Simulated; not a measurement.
# Sn8Ni2Ca2, LDA: a self-consistent calculation at fixed positions

Program: an electronic-structure code (development build), plane waves with its own PAW datasets. The cell is a known structure type with other elements put in, then strained and with its atoms displaced. It was generated, and needn't be a real material.

## Input

Lengths are in Å, energies in eV and positions fractional. Keys for the starting density, mixing and convergence are left out.

```yaml
crystal:
  lattice:
    - [4.280097, 0.029265, 0.013187]
    - [2.085316, -8.083774, 0.067325]
    - [-0.021296, 0.052439, -6.924167]
  atoms:
    - { symbol: Sn, position: [0.501525, 0.984318, 0.005591] }
    - { symbol: Sn, position: [0.492774, 0.004025, 0.482877] }
    - { symbol: Sn, position: [0.313972, 0.375334, 0.954896] }
    - { symbol: Sn, position: [0.638914, 0.636913, 0.454132] }
    - { symbol: Sn, position: [0.726779, 0.639587, 0.046073] }
    - { symbol: Sn, position: [0.255869, 0.394459, 0.537577] }
    - { symbol: Ni, position: [0.77673, 0.441528, 0.719322] }
    - { symbol: Ni, position: [0.224866, 0.539441, 0.255095] }
    - { symbol: Ca, position: [0.099, 0.75954, 0.747461] }
    - { symbol: Ca, position: [0.844037, 0.228074, 0.243194] }
    - { symbol: Sn, position: [0.951587, 0.14793, 0.747649] }
    - { symbol: Sn, position: [0.102959, 0.846379, 0.252121] }
kpoints:
  mp_grid: { grid: [4, 3, 3], shift: [0.0, 0.5, 0.5] }
magnetization:
  spin_polarized: false
scf:
  occupations: { method: fermi_dirac, width: 0.0228 }
  lower_state_search: "off"
hamiltonian:
  pseudopotentials: { kind: paw }
  xc: lda
basis:
  ecutwfc: 420
```

## Result

- Free energy: -62130.5515 eV per cell, -5177.5460 eV per atom (its zero depends on the PAW datasets)
- Energy extrapolated to zero smearing: -62130.5469 eV per cell
- Valence electrons: 168
- k-points at the start of the run: 19
- Spin: not polarised

Electrons near each atom are the smooth valence density's integral over a sphere (radii in Å: Sn 1.40, Ni 1.38, Ca 1.40). The spheres may overlap, only waves up to 11 Å⁻¹ are summed, and the values aren't ionic charges.

| Atom | Electrons |
|---|---|
| Sn 1 | 12.42 |
| Sn 2 | 12.39 |
| Sn 3 | 12.48 |
| Sn 4 | 12.60 |
| Sn 5 | 12.52 |
| Sn 6 | 12.66 |
| Ni 7 | 18.10 |
| Ni 8 | 18.18 |
| Ca 9 | 8.59 |
| Ca 10 | 8.56 |
| Sn 11 | 12.43 |
| Sn 12 | 12.54 |

Long-wave Fourier components of the smooth valence density, as its integral over the cell times exp(-iG·r), in electrons:

| h k l | d, Å | Re | Im |
|---|---|---|---|
| 0 1 0 | 8.097 | -26.2 | 1.92 |
| 0 0 1 | 6.923 | -4.01 | -2.74 |
| 0 1 -1 | 5.302 | -17.0 | 2.38 |
| 0 1 1 | 5.223 | 25.8 | -0.02 |
| 1 0 0 | 4.152 | -0.38 | -3.41 |
| 1 1 0 | 4.124 | -5.51 | -1.13 |
| 0 2 0 | 4.049 | 24.1 | 3.17 |
| 1 0 -1 | 3.564 | 19.6 | -4.20 |
| 1 1 -1 | 3.558 | -23.9 | 4.85 |
| 1 0 1 | 3.557 | -18.5 | 6.86 |
| 1 1 1 | 3.528 | 17.5 | 4.43 |
| 0 2 -1 | 3.518 | 6.25 | 2.44 |
| 0 2 1 | 3.472 | -16.4 | -0.96 |
| 0 0 2 | 3.462 | -9.50 | -3.26 |

This state isn't known to be the ground state.
